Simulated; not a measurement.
# DyPd3B, PBE: a self-consistent calculation at fixed positions

Program: an electronic-structure code (development build), plane waves with its own PAW datasets. The cell is strained, with displaced atoms. It was generated, and needn't be a real material.

## Input

Lengths are in Å, energies in eV and positions fractional. Keys for the starting density, mixing and convergence are left out.

```yaml
crystal:
  lattice:
    - [4.170441, -0.001774, 0.001391]
    - [-0.001774, 4.160025, 0.006209]
    - [0.001391, 0.006209, 4.156655]
  atoms:
    - { symbol: Dy, position: [0.98761, 0.984094, 0.049689] }
    - { symbol: Pd, position: [0.978195, 0.481289, 0.48562] }
    - { symbol: Pd, position: [0.551136, 0.988474, 0.48388] }
    - { symbol: Pd, position: [0.510029, 0.467793, 0.023863] }
    - { symbol: B, position: [0.526052, 0.4651, 0.479173] }
kpoints:
  mp_grid: { grid: [4, 4, 4], shift: [0.5, 0.5, 0.5] }
magnetization:
  spin_polarized: false
scf:
  occupations: { method: fermi_dirac }
  lower_state_search: "off"
hamiltonian:
  pseudopotentials: { kind: paw }
  xc: pbe
basis:
  ecutwfc: 420
```

## Result

- Free energy: -31677.5142 eV per cell, -6335.5028 eV per atom (its zero depends on the PAW datasets)
- Energy extrapolated to zero smearing: -31677.0918 eV per cell
- Valence electrons: 77
- k-points at the start of the run: 32
- Spin: not polarised

Electrons near each atom are the smooth valence density's integral over a sphere (radii in Å: Dy 1.40, Pd 1.40, B 1.15). The spheres may overlap, only waves up to 11 Å⁻¹ are summed, and the values aren't ionic charges.

| Atom | Electrons |
|---|---|
| Dy 1 | 18.14 |
| Pd 2 | 17.75 |
| Pd 3 | 17.73 |
| Pd 4 | 17.71 |
| B 5 | 3.68 |

Long-wave Fourier components of the smooth valence density, as its integral over the cell times exp(-iG·r), in electrons:

| h k l | d, Å | Re | Im |
|---|---|---|---|
| 1 0 0 | 4.170 | -0.25 | 8.88 |
| 0 1 0 | 4.160 | -0.52 | -2.41 |
| 0 0 1 | 4.157 | -1.60 | -9.86 |
| 1 -1 0 | 2.946 | 2.73 | 0.37 |
| 1 0 1 | 2.945 | 2.32 | -5.63 |
| 0 1 1 | 2.945 | 1.93 | -2.37 |
| 1 1 0 | 2.944 | 2.78 | 3.82 |
| 1 0 -1 | 2.943 | 0.39 | -1.91 |
| 0 1 -1 | 2.936 | 2.01 | 1.81 |
| 1 -1 -1 | 2.406 | 36.4 | -2.68 |
| 1 1 1 | 2.405 | 37.2 | 0.10 |
| 1 -1 1 | 2.402 | 36.0 | -8.69 |
| 1 1 -1 | 2.400 | 35.4 | 6.06 |
| 2 0 0 | 2.085 | 31.1 | -2.33 |

This state isn't known to be the ground state.
